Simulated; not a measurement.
# Gd2O2S, PBE with spin-orbit coupling: a self-consistent calculation at fixed positions

Program: an electronic-structure code (development build), plane waves with its own PAW datasets. The cell is strained, with displaced atoms. It was generated, and needn't be a real material.

## Input

Lengths are in Å, energies in eV and positions fractional. Keys for the starting density, mixing and convergence are left out.

```yaml
crystal:
  lattice:
    - [3.788319, -0.002237, -4.0e-05]
    - [-1.896097, 3.285398, -0.002266]
    - [-6.9e-05, -0.004566, 6.560734]
  atoms:
    - { symbol: Gd, position: [0.316381, 0.665507, 0.270605], spin: 7, spin_axis: [-1.0e-05, -0.0007, 1.0] }
    - { symbol: Gd, position: [0.668307, 0.333681, 0.719729], spin: -7, spin_axis: [-1.0e-05, -0.0007, 1.0] }
    - { symbol: O, position: [0.338424, 0.679356, 0.646862] }
    - { symbol: O, position: [0.680439, 0.350396, 0.361394] }
    - { symbol: S, position: [0.008016, 0.009539, 0.997575] }
kpoints:
  mp_grid: { grid: [6, 6, 3], shift: [0.5, 0.0, 0.5] }
magnetization:
  noncollinear: true
  spin_orbit: true
scf:
  occupations: { method: fermi_dirac, width: 0.1318 }
hamiltonian:
  pseudopotentials: { kind: paw_fr }
  xc: pbe
basis:
  ecutwfc: 420
```

## Result

- Free energy: -20732.1553 eV per cell, -4146.4311 eV per atom (its zero depends on the PAW datasets)
- Energy extrapolated to zero smearing: -20732.1552 eV per cell
- Valence electrons: 54
- k-points at the start of the run: 108
- Spin: spinor wavefunctions
- Total spin moment of the cell: about (0.0, 0.0, 0.0) μB

Electrons near each atom are the smooth valence density's integral over a sphere (radii in Å: Gd 1.40, O 0.95, S 1.32). The spheres may overlap, only waves up to 11 Å⁻¹ are summed, and the values aren't ionic charges. The spin moments are the program's own, under a smooth weight round each atom that overlaps its neighbours', so an atom can show some of a neighbour's spin and they needn't add up to the total.

| Atom | Electrons | Spin moment (x, y, z), μB |
|---|---|---|
| Gd 1 | 15.85 | 0.00, -0.01, 6.59 |
| Gd 2 | 15.90 | 0.00, 0.01, -6.58 |
| O 3 | 5.73 | 0.00, 0.00, -0.20 |
| O 4 | 5.74 | 0.00, 0.00, 0.16 |
| S 5 | 5.51 | 0.00, 0.00, 0.00 |

Long-wave Fourier components of the smooth valence density, as the integral over the cell of the density times exp(-iG·r), in electrons:

| h k l | d, Å | Re | Im |
|---|---|---|---|
| 0 0 1 | 6.561 | -6.91 | 0.13 |
| 0 1 0 | 3.284 | -13.2 | 0.25 |
| 1 -1 0 | 3.283 | -14.1 | -0.70 |
| 0 0 2 | 3.280 | -20.3 | -1.11 |
| 1 0 0 | 3.280 | -11.6 | -0.36 |
| 0 1 -1 | 2.938 | -4.28 | -0.36 |
| 1 -1 1 | 2.937 | 18.2 | 1.45 |
| 1 -1 -1 | 2.935 | -3.61 | 0.30 |
| 0 1 1 | 2.935 | 18.6 | 0.87 |
| 1 0 -1 | 2.935 | 18.7 | 0.29 |
| 1 0 1 | 2.933 | -5.08 | -2.17 |
| 0 1 -2 | 2.323 | 8.18 | -0.61 |
| 1 -1 2 | 2.321 | 12.5 | 0.36 |
| 1 0 -2 | 2.320 | 10.8 | -0.20 |

This state isn't known to be the ground state.
